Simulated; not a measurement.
# Lu7Te2Pd2, PBE: a self-consistent calculation at fixed positions

Program: an electronic-structure code (development build), plane waves with its own PAW datasets. The cell is strained, with displaced atoms. It was generated, and needn't be a real material.

## Input

Lengths are in Å, energies in eV and positions fractional. Keys for the starting density, mixing and convergence are left out.

```yaml
crystal:
  lattice:
    - [-1.843713, 7.368778, 4.620457]
    - [3.745581, 0.01248, 0.003842]
    - [1.892522, 7.37414, -4.609013]
  atoms:
    - { symbol: Lu, position: [0.984571, 0.961158, 0.004475] }
    - { symbol: Te, position: [0.289683, 0.800543, 0.720095] }
    - { symbol: Lu, position: [0.894193, 0.206272, 0.377632] }
    - { symbol: Lu, position: [0.61797, 0.286845, 0.09161] }
    - { symbol: Pd, position: [0.683309, 0.915112, 0.832105] }
    - { symbol: Pd, position: [0.161852, 0.923416, 0.327242] }
    - { symbol: Lu, position: [0.303924, 0.59421, 0.088224] }
    - { symbol: Lu, position: [0.938688, 0.651019, 0.687257] }
    - { symbol: Lu, position: [0.304178, 0.421583, 0.440655] }
    - { symbol: Lu, position: [0.533175, 0.431302, 0.717715] }
    - { symbol: Te, position: [0.670675, 0.685425, 0.353804] }
kpoints:
  mp_grid: { grid: [3, 5, 3], shift: [0.5, 0.5, 0.0] }
magnetization:
  spin_polarized: false
scf:
  occupations: { method: fermi_dirac }
  lower_state_search: "off"
hamiltonian:
  pseudopotentials: { kind: paw }
  xc: pbe
basis:
  ecutwfc: 420
```

## Result

- Free energy: -131039.2085 eV per cell, -11912.6553 eV per atom (its zero depends on the PAW datasets)
- Energy extrapolated to zero smearing: -131039.0702 eV per cell
- Valence electrons: 243
- k-points at the start of the run: 23
- Spin: not polarised

Electrons near each atom are the smooth valence density's integral over a sphere (radii in Å: Lu 1.40, Te 1.40, Pd 1.40). The spheres may overlap, only waves up to 11 Å⁻¹ are summed, and the values aren't ionic charges.

| Atom | Electrons |
|---|---|
| Lu 1 | 22.80 |
| Te 2 | 14.36 |
| Lu 3 | 23.07 |
| Lu 4 | 22.95 |
| Pd 5 | 17.55 |
| Pd 6 | 17.62 |
| Lu 7 | 23.03 |
| Lu 8 | 22.97 |
| Lu 9 | 23.08 |
| Lu 10 | 23.13 |
| Te 11 | 14.48 |

Long-wave Fourier components of the smooth valence density, as its integral over the cell times exp(-iG·r), in electrons:

| h k l | d, Å | Re | Im |
|---|---|---|---|
| 1 0 0 | 7.831 | -0.94 | 1.75 |
| 0 0 1 | 7.820 | -0.55 | -3.49 |
| 1 0 1 | 7.371 | -25.7 | 0.35 |
| 1 0 -1 | 4.617 | 5.64 | 20.7 |
| 2 0 1 | 4.341 | 7.47 | 6.73 |
| 1 0 2 | 4.335 | 1.94 | 5.63 |
| 2 0 0 | 3.915 | -4.54 | 6.96 |
| 0 0 2 | 3.910 | -9.04 | 4.76 |
| 2 0 2 | 3.686 | -2.66 | -8.49 |
| 0 1 1 | 3.636 | -6.45 | -0.45 |
| 1 -1 0 | 3.624 | 24.8 | -0.15 |
| 0 1 0 | 3.473 | -19.0 | 9.69 |
| 1 -1 -1 | 3.468 | -29.9 | -3.07 |
| 1 1 1 | 3.150 | 12.9 | -4.60 |

This state isn't known to be the ground state.
